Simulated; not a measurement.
# Si2TmNi2, PBE: a self-consistent calculation at fixed positions

Program: an electronic-structure code (development build), plane waves with its own PAW datasets. The cell is disordered. It was generated, and needn't be a real material.

## Input

Lengths are in Å, energies in eV and positions fractional. Keys for the starting density, mixing and convergence are left out.

```yaml
crystal:
  lattice:
    - [3.972055, 0.059402, 0.102102]
    - [0.437126, 4.614894, -0.153362]
    - [0.343905, -0.846403, 4.437617]
  atoms:
    - { symbol: Si, position: [0.890459, 0.273164, 0.106553] }
    - { symbol: Si, position: [0.42935, 0.521762, 0.423511] }
    - { symbol: Tm, position: [0.456252, 0.855795, 0.993256] }
    - { symbol: Ni, position: [0.912451, 0.830361, 0.466697] }
    - { symbol: Ni, position: [0.921094, 0.364894, 0.6239] }
kpoints:
  mp_grid: { grid: [5, 4, 4], shift: [0.5, 0.0, 0.0] }
magnetization:
  spin_polarized: false
scf:
  occupations: { method: fermi_dirac }
  lower_state_search: "off"
hamiltonian:
  pseudopotentials: { kind: paw }
  xc: pbe
basis:
  ecutwfc: 420
```

## Result

- Free energy: -25863.5712 eV per cell, -5172.7142 eV per atom (its zero depends on the PAW datasets)
- Energy extrapolated to zero smearing: -25863.3630 eV per cell
- Valence electrons: 67
- k-points at the start of the run: 42
- Spin: not polarised

Electrons near each atom are the smooth valence density's integral over a sphere (radii in Å: Si 1.40, Tm 1.40, Ni 1.38). The spheres may overlap, only waves up to 11 Å⁻¹ are summed, and the values aren't ionic charges.

| Atom | Electrons |
|---|---|
| Si 1 | 3.65 |
| Si 2 | 3.77 |
| Tm 3 | 21.01 |
| Ni 4 | 17.70 |
| Ni 5 | 17.99 |

Long-wave Fourier components of the smooth valence density, as the integral over the cell of the density times exp(-iG·r), in electrons:

| h k l | d, Å | Re | Im |
|---|---|---|---|
| 0 1 0 | 4.494 | 6.27 | 14.9 |
| 0 0 1 | 4.394 | -7.93 | 6.14 |
| 1 0 0 | 3.920 | 8.65 | 10.6 |
| 0 1 -1 | 3.567 | 2.90 | 14.3 |
| 1 1 0 | 3.169 | -8.05 | -15.4 |
| 1 0 1 | 3.125 | -36.8 | -9.69 |
| 0 1 1 | 2.840 | 18.4 | 0.23 |
| 1 -1 0 | 2.777 | -12.9 | 7.86 |
| 1 0 -1 | 2.759 | -29.7 | -19.5 |
| 1 1 -1 | 2.643 | -14.8 | -15.0 |
| 1 -1 1 | 2.633 | -19.2 | 0.53 |
| 1 1 1 | 2.503 | 8.28 | -19.4 |
| 0 2 0 | 2.247 | -10.7 | 33.5 |
| 0 2 -1 | 2.211 | 9.96 | -5.02 |

This state isn't known to be the ground state. Spin polarisation was switched off, and a magnetic state may lie much lower.
